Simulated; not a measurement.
# Tb2O4, r2SCAN +U: a self-consistent calculation at fixed positions

Program: an electronic-structure code (development build), plane waves with its own PAW datasets. The cell is a known structure type with other elements put in, at an estimated volume. It was generated, and needn't be a real material.

## Input

Lengths are in Å, energies in eV and positions fractional. Keys for the starting density, mixing and convergence are left out.

```yaml
crystal:
  lattice:
    - [2.611022, 2.611022, 0.0]
    - [-2.611022, 2.611022, 0.0]
    - [0.0, 0.0, 5.222044]
  atoms:
    - { symbol: Tb, position: [0.0, 0.0, 0.0], spin: 7.0 }
    - { symbol: Tb, position: [0.5, 0.5, 0.5], spin: -7.0 }
    - { symbol: O, position: [0.5, 0.0, 0.25] }
    - { symbol: O, position: [0.0, 0.5, 0.75] }
    - { symbol: O, position: [0.5, 0.0, 0.75] }
    - { symbol: O, position: [0.0, 0.5, 0.25] }
kpoints:
  mp_grid: { grid: [5, 5, 4], shift: [0.5, 0.5, 0.0] }
magnetization:
  spin_polarized: true
scf:
  occupations: { method: fermi_dirac, width: 0.0103 }
hamiltonian:
  pseudopotentials: { kind: paw }
  xc: r2scan
  hubbard:
    projectors: all-electron-ortho-atomic
    sites: [{ species: Tb, l: f, u_eff: 5.62 }]
basis:
  ecutwfc: 500
```

## Result

- Free energy: -22195.1783 eV per cell, -3699.1964 eV per atom (its zero depends on the PAW datasets)
- Energy extrapolated to zero smearing: -22195.1783 eV per cell
- Valence electrons: 62
- k-points at the start of the run: 18
- Spin: collinear
- Total spin moment of the cell: about 0.0 μB

Electrons near each atom are the smooth valence density's integral over a sphere (radii in Å: Tb 1.40, O 0.95). The spheres may overlap, only waves up to 11 Å⁻¹ are summed, and the values aren't ionic charges. The spin moments are the program's own, from other spheres that don't overlap.

| Atom | Electrons | Spin moment, μB |
|---|---|---|
| Tb 1 | 16.79 | 6.60 |
| Tb 2 | 16.79 | -6.60 |
| O 3 | 5.79 | 0.00 |
| O 4 | 5.79 | 0.00 |
| O 5 | 5.79 | 0.00 |
| O 6 | 5.79 | 0.00 |

Long-wave Fourier components of the smooth valence density, as its integral over the cell times exp(-iG·r), in electrons:

| h k l | d, Å | Re | Im |
|---|---|---|---|
| 0 1 1 | 3.015 | 22.7 | 0.00 |
| 0 1 -1 | 3.015 | 22.7 | 0.00 |
| 1 0 1 | 3.015 | 22.7 | 0.00 |
| 1 0 -1 | 3.015 | 22.7 | 0.00 |
| 0 0 2 | 2.611 | 3.45 | 0.00 |
| 1 1 0 | 2.611 | 3.46 | 0.00 |
| 1 -1 0 | 2.611 | 3.46 | 0.00 |
| 0 2 0 | 1.846 | 24.0 | 0.00 |
| 1 1 2 | 1.846 | 24.0 | 0.00 |
| 1 1 -2 | 1.846 | 24.0 | 0.00 |
| 1 -1 2 | 1.846 | 24.0 | 0.00 |
| 1 -1 -2 | 1.846 | 24.0 | 0.00 |
| 2 0 0 | 1.846 | 24.0 | 0.00 |
| 0 1 3 | 1.575 | 9.81 | 0.00 |

This state isn't known to be the ground state. An open f shell has many self-consistent states, and a run often ends in a higher one.
